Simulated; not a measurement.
# Lu4Si4Hf4, r2SCAN: a self-consistent calculation at fixed positions

Program: an electronic-structure code (development build), plane waves with its own PAW datasets. The cell is disordered. It was generated, and needn't be a real material.

## Input

Lengths are in Å, energies in eV and positions fractional. Keys for the starting density, mixing and convergence are left out.

```yaml
crystal:
  lattice:
    - [4.917778, -0.591488, 1.021107]
    - [1.607965, 6.600939, -0.620962]
    - [0.44931, -0.590254, 7.534207]
  atoms:
    - { symbol: Lu, position: [0.524516, 0.132137, 0.379283] }
    - { symbol: Lu, position: [0.83712, 0.05003, 0.664668] }
    - { symbol: Lu, position: [0.107069, 0.699277, 0.280808] }
    - { symbol: Lu, position: [0.550331, 0.780542, 0.915925] }
    - { symbol: Si, position: [0.155134, 0.445725, 0.73408] }
    - { symbol: Si, position: [0.624335, 0.748089, 0.233188] }
    - { symbol: Si, position: [0.011586, 0.856481, 0.986252] }
    - { symbol: Si, position: [0.054486, 0.090967, 0.319177] }
    - { symbol: Hf, position: [0.382146, 0.790809, 0.576659] }
    - { symbol: Hf, position: [0.145037, 0.205377, 0.006287] }
    - { symbol: Hf, position: [0.597487, 0.402937, 0.061124] }
    - { symbol: Hf, position: [0.796629, 0.449066, 0.550791] }
kpoints:
  mp_grid: { grid: [4, 3, 3], shift: [0.5, 0.0, 0.5] }
magnetization:
  spin_polarized: false
scf:
  occupations: { method: fermi_dirac }
  lower_state_search: "off"
hamiltonian:
  pseudopotentials: { kind: paw }
  xc: r2scan
basis:
  ecutwfc: 500
```

## Result

- Free energy: -124459.6118 eV per cell, -10371.6343 eV per atom (its zero depends on the PAW datasets)
- Energy extrapolated to zero smearing: -124459.4428 eV per cell
- Valence electrons: 220
- k-points at the start of the run: 18
- Spin: not polarised

Electrons near each atom are the smooth valence density's integral over a sphere (radii in Å: Lu 1.40, Si 1.40, Hf 1.40). The spheres may overlap, only waves up to 11 Å⁻¹ are summed, and the values aren't ionic charges.

| Atom | Electrons |
|---|---|
| Lu 1 | 23.22 |
| Lu 2 | 23.08 |
| Lu 3 | 23.28 |
| Lu 4 | 23.28 |
| Si 5 | 3.19 |
| Si 6 | 3.97 |
| Si 7 | 3.61 |
| Si 8 | 3.79 |
| Hf 9 | 24.16 |
| Hf 10 | 24.15 |
| Hf 11 | 24.10 |
| Hf 12 | 24.05 |

Long-wave Fourier components of the smooth valence density, as its integral over the cell times exp(-iG·r), in electrons:

| h k l | d, Å | Re | Im |
|---|---|---|---|
| 0 0 1 | 7.167 | -9.00 | -1.12 |
| 0 1 0 | 6.671 | 6.64 | 2.23 |
| 0 1 -1 | 5.410 | -3.92 | -28.0 |
| 1 0 0 | 4.821 | -23.3 | 14.8 |
| 1 0 1 | 4.670 | -26.8 | -15.8 |
| 0 1 1 | 4.485 | -17.6 | 1.37 |
| 1 1 0 | 4.209 | 19.6 | -25.2 |
| 1 1 1 | 3.861 | 26.2 | -11.4 |
| 1 -1 1 | 3.791 | 13.5 | 25.4 |
| 1 -1 0 | 3.663 | -23.4 | 0.67 |
| 0 0 2 | 3.584 | 40.9 | -15.6 |
| 1 0 -1 | 3.555 | 16.0 | -12.8 |
| 1 1 -1 | 3.434 | -45.2 | -20.6 |
| 0 1 -2 | 3.434 | -5.89 | -41.5 |

This state isn't known to be the ground state.
